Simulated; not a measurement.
# GaMn3CIO3K, PBE: a self-consistent calculation at fixed positions

Program: an electronic-structure code (development build), plane waves with its own PAW datasets. The cell is a stack of two films. It was generated, and needn't be a real material.

## Input

Lengths are in Å, energies in eV and positions fractional. Keys for the starting density, mixing and convergence are left out.

```yaml
crystal:
  lattice:
    - [4.25756, -0.030596, -0.149377]
    - [0.000652, 4.315896, -0.067574]
    - [-0.321177, -0.142942, 8.962948]
  atoms:
    - { symbol: Ga, position: [0.644336, 0.980184, 0.280636] }
    - { symbol: Mn, position: [0.649696, 0.472887, 0.088972] }
    - { symbol: Mn, position: [0.15308, 0.98072, 0.092099] }
    - { symbol: Mn, position: [0.139975, 0.472443, 0.278994] }
    - { symbol: C, position: [0.139491, 0.477951, 0.09897] }
    - { symbol: I, position: [0.207507, 0.55013, 0.530742] }
    - { symbol: O, position: [0.813429, 0.601954, 0.556528] }
    - { symbol: O, position: [0.25243, 0.159567, 0.555964] }
    - { symbol: O, position: [0.266825, 0.614525, 0.880158] }
    - { symbol: K, position: [0.71215, 0.075509, 0.824353] }
kpoints:
  mp_grid: { grid: [4, 4, 2], shift: [0.5, 0.0, 0.0] }
magnetization:
  spin_polarized: false
scf:
  occupations: { method: fermi_dirac, width: 0.046 }
  lower_state_search: "off"
hamiltonian:
  pseudopotentials: { kind: paw }
  xc: pbe
basis:
  ecutwfc: 420
```

## Result

- Free energy: -26470.4135 eV per cell, -2647.0414 eV per atom (its zero depends on the PAW datasets)
- Energy extrapolated to zero smearing: -26470.3588 eV per cell
- Valence electrons: 106
- k-points at the start of the run: 16
- Spin: not polarised

Electrons near each atom are the smooth valence density's integral over a sphere (radii in Å: Ga 1.40, Mn 1.40, C 1.06, I 1.40, O 0.95, K 1.40). The spheres may overlap, only waves up to 11 Å⁻¹ are summed, and the values aren't ionic charges.

| Atom | Electrons |
|---|---|
| Ga 1 | 11.79 |
| Mn 2 | 14.39 |
| Mn 3 | 14.36 |
| Mn 4 | 15.47 |
| C 5 | 4.11 |
| I 6 | 16.40 |
| O 7 | 5.81 |
| O 8 | 5.82 |
| O 9 | 5.36 |
| K 10 | 7.86 |

Long-wave Fourier components of the smooth valence density, as its integral over the cell times exp(-iG·r), in electrons:

| h k l | d, Å | Re | Im |
|---|---|---|---|
| 0 0 1 | 8.943 | 3.77 | -25.3 |
| 0 0 2 | 4.471 | 6.01 | -18.3 |
| 0 1 0 | 4.314 | -16.2 | 1.35 |
| 1 0 0 | 4.250 | 6.21 | -15.1 |
| 1 0 -1 | 3.948 | -2.58 | 11.9 |
| 0 1 -1 | 3.935 | 11.3 | -4.73 |
| 0 1 1 | 3.838 | 8.41 | 0.57 |
| 1 0 1 | 3.737 | -6.80 | 6.05 |
| 1 0 -2 | 3.196 | 9.01 | -7.52 |
| 0 1 -2 | 3.156 | -11.5 | -2.52 |
| 0 1 2 | 3.056 | -13.6 | 10.1 |
| 1 -1 0 | 3.041 | -8.22 | 9.34 |
| 1 1 0 | 3.014 | -4.41 | 13.0 |
| 0 0 3 | 2.981 | -13.8 | 9.60 |

This state isn't known to be the ground state.
